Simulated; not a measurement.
# LaTiO3, PBEsol: a self-consistent calculation at fixed positions

Program: an electronic-structure code (development build), plane waves with its own PAW datasets. The cell is a known structure type with other elements put in, at an estimated volume. It was generated, and needn't be a real material.

## Input

Lengths are in Å, energies in eV and positions fractional. Keys for the starting density, mixing and convergence are left out.

```yaml
crystal:
  lattice:
    - [3.9088, 0.0, 0.0]
    - [0.0, 3.9088, 0.0]
    - [0.0, 0.0, 3.9088]
  atoms:
    - { symbol: La, position: [0.0, 0.0, 0.0] }
    - { symbol: Ti, position: [0.5, 0.5, 0.5] }
    - { symbol: O, position: [0.0, 0.5, 0.5] }
    - { symbol: O, position: [0.5, 0.0, 0.5] }
    - { symbol: O, position: [0.5, 0.5, 0.0] }
kpoints:
  mp_grid: { grid: [5, 5, 5], shift: [0.5, 0.5, 0.5] }
magnetization:
  spin_polarized: false
scf:
  occupations: { method: fermi_dirac }
  lower_state_search: "off"
hamiltonian:
  pseudopotentials: { kind: paw }
  xc: pbesol
basis:
  ecutwfc: 420
```

## Result

- Free energy: -10326.5618 eV per cell, -2065.3124 eV per atom (its zero depends on the PAW datasets)
- Energy extrapolated to zero smearing: -10326.5434 eV per cell
- Valence electrons: 41
- k-points at the start of the run: 10
- Spin: not polarised

Electrons near each atom are the smooth valence density's integral over a sphere (radii in Å: La 1.40, Ti 1.40, O 0.95). The spheres may overlap, only waves up to 11 Å⁻¹ are summed, and the values aren't ionic charges.

| Atom | Electrons |
|---|---|
| La 1 | 8.15 |
| Ti 2 | 12.28 |
| O 3 | 5.73 |
| O 4 | 5.73 |
| O 5 | 5.73 |

Long-wave Fourier components of the smooth valence density, as its integral over the cell times exp(-iG·r), in electrons:

| h k l | d, Å | Re | Im |
|---|---|---|---|
| 0 0 1 | 3.909 | -8.00 | 0.00 |
| 0 1 0 | 3.909 | -8.00 | 0.00 |
| 1 0 0 | 3.909 | -8.00 | 0.00 |
| 0 1 1 | 2.764 | 6.02 | 0.00 |
| 0 1 -1 | 2.764 | 6.02 | 0.00 |
| 1 0 1 | 2.764 | 6.02 | 0.00 |
| 1 0 -1 | 2.764 | 6.02 | 0.00 |
| 1 1 0 | 2.764 | 6.02 | 0.00 |
| 1 -1 0 | 2.764 | 6.02 | 0.00 |
| 1 1 1 | 2.257 | 7.17 | 0.00 |
| 1 1 -1 | 2.257 | 7.17 | 0.00 |
| 1 -1 1 | 2.257 | 7.17 | 0.00 |
| 1 -1 -1 | 2.257 | 7.17 | 0.00 |
| 0 0 2 | 1.954 | 14.7 | 0.00 |

This state isn't known to be the ground state.
